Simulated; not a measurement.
# ZrO3H6, r2SCAN: a self-consistent calculation at fixed positions

Program: an electronic-structure code (development build), plane waves with its own PAW datasets. The system is an isolated atom, molecule or cluster in a periodic box.

## Input

Lengths are in Å, energies in eV and positions fractional. Keys for the starting density, mixing and convergence are left out.

```yaml
crystal:
  lattice:
    - [15.434024, 0.0, 0.0]
    - [0.0, 16.33149, 0.0]
    - [0.0, 0.0, 15.617709]
  atoms:
    - { symbol: Zr, position: [0.558516952, 0.490483274, 0.477223836] }
    - { symbol: O, position: [0.422468942, 0.491941201, 0.423306394] }
    - { symbol: H, position: [0.367309162, 0.508016318, 0.450784618] }
    - { symbol: H, position: [0.407179138, 0.482738405, 0.362989111] }
    - { symbol: O, position: [0.554390811, 0.39754136, 0.585387903] }
    - { symbol: H, position: [0.516952038, 0.395615087, 0.637010889] }
    - { symbol: H, position: [0.593862553, 0.347124364, 0.592764466] }
    - { symbol: O, position: [0.581804477, 0.612298892, 0.537633587] }
    - { symbol: H, position: [0.551057481, 0.642963079, 0.583870112] }
    - { symbol: H, position: [0.632690838, 0.652875636, 0.525565191] }
kpoints:
  mp_grid: { grid: [1, 1, 1], shift: [0.0, 0.0, 0.0] }
magnetization:
  spin_polarized: false
scf:
  occupations: { method: fermi_dirac, width: 0.0704 }
  lower_state_search: "off"
hamiltonian:
  pseudopotentials: { kind: paw }
  xc: r2scan
basis:
  ecutwfc: 500
```

## Result

- Free energy: -5990.3100 eV per cell, -599.0310 eV per atom (its zero depends on the PAW datasets)
- Energy extrapolated to zero smearing: -5990.2098 eV per cell
- Valence electrons: 36
- k-points at the start of the run: 1
- Spin: not polarised

Electrons near each atom are the smooth valence density's integral over a sphere (radii in Å: Zr 1.40, O 0.95, H 0.66). The spheres may overlap, only waves up to 11 Å⁻¹ are summed, and the values aren't ionic charges.

| Atom | Electrons |
|---|---|
| Zr 1 | 9.93 |
| O 2 | 5.99 |
| H 3 | 0.98 |
| H 4 | 1.00 |
| O 5 | 5.94 |
| H 6 | 0.98 |
| H 7 | 0.89 |
| O 8 | 5.93 |
| H 9 | 0.96 |
| H 10 | 0.86 |

Long-wave Fourier components of the smooth valence density, as its integral over the cell times exp(-iG·r), in electrons:

| h k l | d, Å | Re | Im |
|---|---|---|---|
| 0 1 0 | 16.331 | -31.3 | -0.64 |
| 0 0 1 | 15.618 | -32.4 | 0.71 |
| 1 0 0 | 15.434 | -31.6 | 6.88 |
| 0 1 1 | 11.287 | 29.2 | 0.67 |
| 0 1 -1 | 11.287 | 27.3 | -0.72 |
| 1 1 0 | 11.217 | 26.7 | -4.09 |
| 1 -1 0 | 11.217 | 28.4 | -5.98 |
| 1 0 1 | 10.978 | 25.0 | -7.47 |
| 1 0 -1 | 10.978 | 31.8 | -5.71 |
| 1 1 1 | 9.111 | -22.0 | 4.48 |
| 1 1 -1 | 9.111 | -25.7 | 4.71 |
| 1 -1 1 | 9.111 | -22.1 | 4.57 |
| 1 -1 -1 | 9.111 | -29.5 | 5.89 |
| 0 2 0 | 8.166 | 20.2 | 1.80 |

This state isn't known to be the ground state.
